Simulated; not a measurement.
# Eu2Ge2Cs2S8, PBE: a self-consistent calculation at fixed positions

Program: an electronic-structure code (development build), plane waves with its own PAW datasets. The cell is a known structure type with other elements put in, then strained and with its atoms displaced. It was generated, and needn't be a real material.

## Input

Lengths are in Å, energies in eV and positions fractional. Keys for the starting density, mixing and convergence are left out.

```yaml
crystal:
  lattice:
    - [6.709562, 0.179143, -0.052912]
    - [0.182969, 6.954351, 0.002009]
    - [-2.777094, -0.069895, 8.617679]
  atoms:
    - { symbol: Eu, position: [0.282533, 0.989594, 0.953636] }
    - { symbol: Eu, position: [0.760592, 0.467039, 0.079263] }
    - { symbol: Ge, position: [0.71536, 0.969423, 0.818546] }
    - { symbol: Ge, position: [0.303934, 0.534346, 0.182591] }
    - { symbol: Cs, position: [0.23547, 0.972456, 0.467143] }
    - { symbol: Cs, position: [0.811619, 0.482241, 0.565147] }
    - { symbol: S, position: [0.443189, 0.222245, 0.761165] }
    - { symbol: S, position: [0.610009, 0.727381, 0.231663] }
    - { symbol: S, position: [0.488231, 0.255413, 0.201899] }
    - { symbol: S, position: [0.556061, 0.749669, 0.811187] }
    - { symbol: S, position: [0.947476, 0.991264, 0.667635] }
    - { symbol: S, position: [0.148148, 0.539696, 0.32262] }
    - { symbol: S, position: [0.055396, 0.556061, 0.895742] }
    - { symbol: S, position: [0.9332, 0.037501, 0.080001] }
kpoints:
  mp_grid: { grid: [3, 3, 2], shift: [0.5, 0.0, 0.0] }
magnetization:
  spin_polarized: false
scf:
  occupations: { method: fermi_dirac }
  lower_state_search: "off"
hamiltonian:
  pseudopotentials: { kind: paw }
  xc: pbe
basis:
  ecutwfc: 420
```

## Result

- Free energy: -44680.1916 eV per cell, -3191.4423 eV per atom (its zero depends on the PAW datasets)
- Energy extrapolated to zero smearing: -44679.3291 eV per cell
- Valence electrons: 128
- k-points at the start of the run: 10
- Spin: not polarised

Electrons near each atom are the smooth valence density's integral over a sphere (radii in Å: Eu 1.40, Ge 1.40, Cs 1.40, S 1.32). The spheres may overlap, only waves up to 11 Å⁻¹ are summed, and the values aren't ionic charges.

| Atom | Electrons |
|---|---|
| Eu 1 | 14.60 |
| Eu 2 | 14.64 |
| Ge 3 | 13.48 |
| Ge 4 | 13.57 |
| Cs 5 | 6.72 |
| Cs 6 | 6.71 |
| S 7 | 5.25 |
| S 8 | 5.30 |
| S 9 | 5.36 |
| S 10 | 5.70 |
| S 11 | 5.27 |
| S 12 | 5.73 |
| S 13 | 5.17 |
| S 14 | 5.24 |

Long-wave Fourier components of the smooth valence density, as its integral over the cell times exp(-iG·r), in electrons:

| h k l | d, Å | Re | Im |
|---|---|---|---|
| 0 0 1 | 8.595 | 33.5 | -1.03 |
| 0 1 0 | 6.947 | 0.66 | 5.64 |
| 1 0 0 | 6.364 | -6.88 | 0.97 |
| 1 0 -1 | 6.114 | 7.19 | -0.27 |
| 0 1 1 | 5.406 | 0.05 | 33.3 |
| 0 1 -1 | 5.400 | 2.25 | -32.8 |
| 1 1 0 | 4.816 | -1.42 | -6.06 |
| 1 1 -1 | 4.703 | -0.16 | 7.41 |
| 1 -1 0 | 4.578 | -2.79 | -6.88 |
| 1 0 1 | 4.485 | -19.8 | 4.22 |
| 1 -1 -1 | 4.485 | -3.24 | -1.62 |
| 0 0 2 | 4.298 | -5.55 | -4.78 |
| 1 0 -2 | 4.231 | 4.42 | -1.49 |
| 1 1 1 | 3.832 | -1.44 | -16.2 |

This state isn't known to be the ground state.
